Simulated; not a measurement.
# PbSb, r2SCAN: a self-consistent calculation at fixed positions

Program: an electronic-structure code (development build), plane waves with its own PAW datasets. The cell is a known structure type with other elements put in, at an estimated volume. It was generated, and needn't be a real material.

## Input

Lengths are in Å, energies in eV and positions fractional. Keys for the starting density, mixing and convergence are left out.

```yaml
crystal:
  lattice:
    - [0.0, 3.157335, 3.157335]
    - [3.157335, 0.0, 3.157335]
    - [3.157335, 3.157335, 0.0]
  atoms:
    - { symbol: Pb, position: [0.0, 0.0, 0.0] }
    - { symbol: Sb, position: [0.5, 0.5, 0.5] }
kpoints:
  mp_grid: { grid: [5, 5, 5], shift: [0.0, 0.0, 0.0] }
magnetization:
  spin_polarized: false
scf:
  occupations: { method: fermi_dirac }
  lower_state_search: "off"
hamiltonian:
  pseudopotentials: { kind: paw }
  xc: r2scan
basis:
  ecutwfc: 500
```

## Result

- Free energy: -18419.9129 eV per cell, -9209.9564 eV per atom (its zero depends on the PAW datasets)
- Energy extrapolated to zero smearing: -18419.8869 eV per cell
- Valence electrons: 29
- k-points at the start of the run: 10
- Spin: not polarised

Electrons near each atom are the smooth valence density's integral over a sphere (radii in Å: Pb 1.40, Sb 1.40). The spheres may overlap, only waves up to 11 Å⁻¹ are summed, and the values aren't ionic charges.

| Atom | Electrons |
|---|---|
| Pb 1 | 11.98 |
| Sb 2 | 13.05 |

Long-wave Fourier components of the smooth valence density, as its integral over the cell times exp(-iG·r), in electrons:

| h k l | d, Å | Re | Im |
|---|---|---|---|
| 0 1 0 | 3.646 | -1.35 | 0.00 |
| 1 0 0 | 3.646 | -1.35 | 0.00 |
| 1 1 1 | 3.646 | -1.35 | 0.00 |
| 0 0 1 | 3.646 | -1.35 | 0.00 |
| 0 1 1 | 3.157 | 17.1 | 0.00 |
| 1 0 1 | 3.157 | 17.1 | 0.00 |
| 1 1 0 | 3.157 | 17.1 | 0.00 |
| 1 1 2 | 2.233 | 11.7 | 0.00 |
| 1 2 1 | 2.233 | 11.7 | 0.00 |
| 1 -1 0 | 2.233 | 11.7 | 0.00 |
| 2 1 1 | 2.233 | 11.7 | 0.00 |
| 0 1 -1 | 2.233 | 11.7 | 0.00 |
| 1 0 -1 | 2.233 | 11.7 | 0.00 |
| 0 1 2 | 1.904 | -1.57 | 0.00 |

This state isn't known to be the ground state.
